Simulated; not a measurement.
# P4As2Se4, r2SCAN: a self-consistent calculation at fixed positions

Program: an electronic-structure code (development build), plane waves with its own PAW datasets. The cell is a known structure type with other elements put in, at an estimated volume. It was generated, and needn't be a real material.

## Input

Lengths are in Å, energies in eV and positions fractional. Keys for the starting density, mixing and convergence are left out.

```yaml
crystal:
  lattice:
    - [0.0, 3.869611, 0.0]
    - [5.25364, -1.934806, 0.0]
    - [-0.046095, 1.934806, -11.041578]
  atoms:
    - { symbol: P, position: [0.9548, 0.7341, 0.8245] }
    - { symbol: P, position: [0.0452, 0.2659, 0.1755] }
    - { symbol: P, position: [0.8119, 0.2259, 0.6021] }
    - { symbol: P, position: [0.1881, 0.7741, 0.3979] }
    - { symbol: As, position: [0.3942, 0.7728, 0.9844] }
    - { symbol: As, position: [0.6058, 0.2272, 0.0156] }
    - { symbol: Se, position: [0.2114, 0.1852, 0.7624] }
    - { symbol: Se, position: [0.7886, 0.8148, 0.2376] }
    - { symbol: Se, position: [0.5937, 0.779, 0.5916] }
    - { symbol: Se, position: [0.4063, 0.221, 0.4084] }
kpoints:
  mp_grid: { grid: [5, 4, 2], shift: [0.0, 0.0, 0.0] }
magnetization:
  spin_polarized: false
scf:
  occupations: { method: fermi_dirac }
  lower_state_search: "off"
hamiltonian:
  pseudopotentials: { kind: paw }
  xc: r2scan
basis:
  ecutwfc: 500
```

## Result

- Free energy: -34676.2395 eV per cell, -3467.6239 eV per atom (its zero depends on the PAW datasets)
- Energy extrapolated to zero smearing: -34676.2307 eV per cell
- Valence electrons: 114
- k-points at the start of the run: 22
- Spin: not polarised

Electrons near each atom are the smooth valence density's integral over a sphere (radii in Å: P 1.39, As 1.40, Se 1.40). The spheres may overlap, only waves up to 11 Å⁻¹ are summed, and the values aren't ionic charges.

| Atom | Electrons |
|---|---|
| P 1 | 4.12 |
| P 2 | 4.12 |
| P 3 | 4.13 |
| P 4 | 4.13 |
| As 5 | 13.90 |
| As 6 | 13.90 |
| Se 7 | 14.91 |
| Se 8 | 14.91 |
| Se 9 | 14.94 |
| Se 10 | 14.94 |

Long-wave Fourier components of the smooth valence density, as its integral over the cell times exp(-iG·r), in electrons:

| h k l | d, Å | Re | Im |
|---|---|---|---|
| 0 0 1 | 11.042 | 2.00 | 0.00 |
| 0 0 2 | 5.521 | 7.09 | 0.00 |
| 0 1 0 | 5.254 | 19.9 | 0.00 |
| 0 1 -1 | 4.752 | -6.59 | 0.00 |
| 0 1 1 | 4.736 | 4.93 | 0.00 |
| 0 1 -2 | 3.814 | -16.7 | 0.00 |
| 0 1 2 | 3.798 | 8.58 | 0.00 |
| 0 0 3 | 3.680 | 16.5 | 0.00 |
| 1 0 0 | 3.584 | -25.4 | 0.00 |
| 1 -1 1 | 3.584 | -25.4 | 0.00 |
| 1 0 1 | 3.582 | 13.9 | 0.00 |
| 1 -1 0 | 3.582 | 13.9 | 0.00 |
| 1 0 -1 | 3.258 | -13.0 | 0.00 |
| 1 -1 2 | 3.258 | -13.0 | 0.00 |

This state isn't known to be the ground state.
